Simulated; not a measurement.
# Li4Ge2Zr, a composed functional: a self-consistent calculation at fixed positions

Program: an electronic-structure code (development build), plane waves with its own PAW datasets. The cell is strained, with displaced atoms. It was generated, and needn't be a real material.

## Input

Lengths are in Å, energies in eV and positions fractional. Keys for the starting density, mixing and convergence are left out.

```yaml
crystal:
  lattice:
    - [4.714197, 0.008811, 0.00693]
    - [-2.349468, 4.01292, 0.018941]
    - [-2.345659, 1.367916, 5.958041]
  atoms:
    - { symbol: Li, position: [0.79188, 0.161365, 0.351125] }
    - { symbol: Li, position: [0.253827, 0.817156, 0.652163] }
    - { symbol: Li, position: [0.903112, 0.075533, 0.791797] }
    - { symbol: Li, position: [0.074863, 0.903364, 0.206099] }
    - { symbol: Ge, position: [0.611975, 0.35151, 0.925804] }
    - { symbol: Ge, position: [0.380736, 0.654312, 0.08972] }
    - { symbol: Zr, position: [0.498532, 0.481507, 0.490384] }
kpoints:
  mp_grid: { grid: [5, 5, 3], shift: [0.0, 0.0, 0.0] }
magnetization:
  spin_polarized: false
scf:
  occupations: { method: fermi_dirac, width: 0.0216 }
  lower_state_search: "off"
hamiltonian:
  pseudopotentials: { kind: paw }
  xc:
    exchange: { pbe: { weight: 1.0, kappa: 1.101, mu: 0.197 } }
    correlation: pbe
basis:
  ecutwfc: 420
```

## Result

- Free energy: -13563.2471 eV per cell, -1937.6067 eV per atom (its zero depends on the PAW datasets)
- Energy extrapolated to zero smearing: -13563.2424 eV per cell
- Valence electrons: 52
- k-points at the start of the run: 38
- Spin: not polarised

Electrons near each atom are the smooth valence density's integral over a sphere (radii in Å: Li 1.40, Ge 1.40, Zr 1.40). The spheres may overlap, only waves up to 11 Å⁻¹ are summed, and the values aren't ionic charges.

| Atom | Electrons |
|---|---|
| Li 1 | 2.97 |
| Li 2 | 2.95 |
| Li 3 | 2.75 |
| Li 4 | 2.80 |
| Ge 5 | 12.89 |
| Ge 6 | 13.05 |
| Zr 7 | 10.20 |

Long-wave Fourier components of the smooth valence density, as its integral over the cell times exp(-iG·r), in electrons:

| h k l | d, Å | Re | Im |
|---|---|---|---|
| 0 0 1 | 5.954 | 10.3 | -1.63 |
| 1 0 0 | 3.978 | -20.2 | -0.28 |
| 1 -1 -1 | 3.961 | -16.3 | 0.10 |
| 0 1 0 | 3.910 | -14.7 | -0.23 |
| 1 0 -1 | 3.694 | -0.32 | -0.20 |
| 1 -1 0 | 3.691 | 3.53 | -0.10 |
| 0 1 1 | 3.679 | 3.73 | 1.40 |
| 1 0 1 | 3.021 | -11.4 | 0.41 |
| 1 -1 -2 | 3.008 | -8.62 | -4.37 |
| 0 0 2 | 2.977 | 11.0 | -0.29 |
| 0 1 -1 | 2.970 | -11.1 | -0.16 |
| 0 1 2 | 2.684 | 2.92 | -2.06 |
| 1 -1 1 | 2.678 | 2.74 | -0.59 |
| 1 0 -2 | 2.675 | -0.27 | 0.50 |

This state isn't known to be the ground state.
